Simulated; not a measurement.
# Cs2Co2Cl6, PBE: a self-consistent calculation at fixed positions

Program: an electronic-structure code (development build), plane waves with its own PAW datasets. The cell matches entry 1539115 of the Crystallography Open Database, at 1.023 times its volume per atom.

## Input

Lengths are in Å, energies in eV and positions fractional. Keys for the starting density, mixing and convergence are left out.

```yaml
crystal:
  lattice:
    - [7.256122, 0.0, 0.0]
    - [-3.628061, 6.283988, 0.0]
    - [0.0, 0.0, 6.07691]
  atoms:
    - { symbol: Cs, position: [0.3333, 0.6667, 0.75] }
    - { symbol: Cs, position: [0.6666, 0.3333, 0.25] }
    - { symbol: Co, position: [0.0, 0.0, 0.0] }
    - { symbol: Co, position: [0.0, 0.0, 0.5] }
    - { symbol: Cl, position: [0.1545, 0.8455, 0.25] }
    - { symbol: Cl, position: [0.309, 0.1545, 0.75] }
    - { symbol: Cl, position: [0.1545, 0.309, 0.25] }
    - { symbol: Cl, position: [0.8455, 0.1545, 0.75] }
    - { symbol: Cl, position: [0.691, 0.8455, 0.25] }
    - { symbol: Cl, position: [0.8455, 0.691, 0.75] }
kpoints:
  mp_grid: { grid: [3, 3, 3], shift: [0.0, 0.0, 0.0] }
magnetization:
  spin_polarized: false
scf:
  occupations: { method: gaussian, width: 0.0684 }
  lower_state_search: "off"
hamiltonian:
  pseudopotentials: { kind: paw }
  xc: pbe
basis:
  ecutwfc: 420
```

## Result

- Free energy: -28081.0402 eV per cell, -2808.1040 eV per atom (its zero depends on the PAW datasets)
- Energy extrapolated to zero smearing: -28081.0123 eV per cell
- Valence electrons: 94
- k-points at the start of the run: 8
- Spin: not polarised

Electrons near each atom are the smooth valence density's integral over a sphere (radii in Å: Cs 1.40, Co 1.39, Cl 1.28). The spheres may overlap, only waves up to 11 Å⁻¹ are summed, and the values aren't ionic charges.

| Atom | Electrons |
|---|---|
| Cs 1 | 6.68 |
| Cs 2 | 6.68 |
| Co 3 | 16.28 |
| Co 4 | 16.28 |
| Cl 5 | 6.20 |
| Cl 6 | 6.20 |
| Cl 7 | 6.20 |
| Cl 8 | 6.20 |
| Cl 9 | 6.20 |
| Cl 10 | 6.20 |

Long-wave Fourier components of the smooth valence density, as its integral over the cell times exp(-iG·r), in electrons:

| h k l | d, Å | Re | Im |
|---|---|---|---|
| 0 1 0 | 6.284 | 33.8 | 0.00 |
| 1 0 0 | 6.284 | 33.8 | 0.00 |
| 1 -1 0 | 6.284 | 33.8 | 0.00 |
| 0 1 1 | 4.368 | -1.59 | 0.00 |
| 0 1 -1 | 4.368 | 1.59 | 0.00 |
| 1 0 1 | 4.368 | 1.58 | 0.00 |
| 1 0 -1 | 4.368 | -1.58 | 0.00 |
| 1 -1 1 | 4.368 | -1.58 | 0.00 |
| 1 -1 -1 | 4.368 | 1.58 | 0.00 |
| 1 1 0 | 3.628 | 26.9 | 0.00 |
| 1 -2 0 | 3.628 | 26.9 | 0.00 |
| 2 -1 0 | 3.628 | 26.9 | 0.01 |
| 0 2 0 | 3.142 | 11.4 | 0.00 |
| 2 0 0 | 3.142 | 11.4 | 0.00 |

This state isn't known to be the ground state.
